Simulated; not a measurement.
# V2N2, r2SCAN: a self-consistent calculation at fixed positions

Program: an electronic-structure code (development build), plane waves with its own PAW datasets. The cell is a known structure type with other elements put in, at an estimated volume. It was generated, and needn't be a real material.

## Input

Lengths are in Å, energies in eV and positions fractional. Keys for the starting density, mixing and convergence are left out.

```yaml
crystal:
  lattice:
    - [2.08585, 2.08585, 4.1717]
    - [-2.08585, 2.08585, 0.0]
    - [2.08585, 2.08585, 0.0]
  atoms:
    - { symbol: V, position: [0.0, 0.0, 0.0], spin: 2.0 }
    - { symbol: V, position: [0.5, 0.5, 0.0], spin: 2.0 }
    - { symbol: "N", position: [0.0, 0.5, 0.5] }
    - { symbol: "N", position: [0.5, 0.0, 0.5] }
kpoints:
  mp_grid: { grid: [4, 6, 7], shift: [0.0, 0.5, 0.0] }
magnetization:
  spin_polarized: true
scf:
  occupations: { method: fermi_dirac }
hamiltonian:
  pseudopotentials: { kind: paw }
  xc: r2scan
basis:
  ecutwfc: 500
```

## Result

- Free energy: -6608.6634 eV per cell, -1652.1658 eV per atom (its zero depends on the PAW datasets)
- Energy extrapolated to zero smearing: -6608.6152 eV per cell
- Valence electrons: 36
- k-points at the start of the run: 84 (the crystal's symmetry wasn't imposed)
- Spin: collinear
- Total spin moment of the cell: about 0.0 μB

Electrons near each atom are the smooth valence density's integral over a sphere (radii in Å: V 1.40, N 1.02). The spheres may overlap, only waves up to 11 Å⁻¹ are summed, and the values aren't ionic charges. The spin moments are the program's own, from other spheres that don't overlap.

| Atom | Electrons | Spin moment, μB |
|---|---|---|
| V 1 | 12.87 | -1.09 |
| V 2 | 12.87 | 1.09 |
| N 3 | 5.09 | 0.01 |
| N 4 | 5.09 | -0.01 |

Long-wave Fourier components of the smooth valence density, as its integral over the cell times exp(-iG·r), in electrons:

| h k l | d, Å | Re | Im |
|---|---|---|---|
| 0 0 1 | 2.409 | 8.34 | 0.00 |
| 1 1 0 | 2.409 | 8.34 | 0.00 |
| 1 -1 0 | 2.409 | 8.34 | 0.00 |
| 2 0 1 | 2.409 | 8.34 | 0.00 |
| 1 1 1 | 2.086 | 16.5 | 0.00 |
| 1 -1 1 | 2.086 | 16.5 | 0.00 |
| 2 0 0 | 2.086 | 16.4 | 0.00 |
| 2 0 2 | 1.475 | 9.21 | 0.00 |
| 3 -1 1 | 1.475 | 9.19 | 0.00 |
| 0 2 0 | 1.475 | 9.19 | 0.00 |
| 1 1 -1 | 1.475 | 9.19 | 0.00 |
| 1 -1 -1 | 1.475 | 9.19 | 0.00 |
| 3 1 1 | 1.475 | 9.19 | 0.00 |
| 1 -1 2 | 1.258 | 4.07 | 0.00 |

This state isn't known to be the ground state.
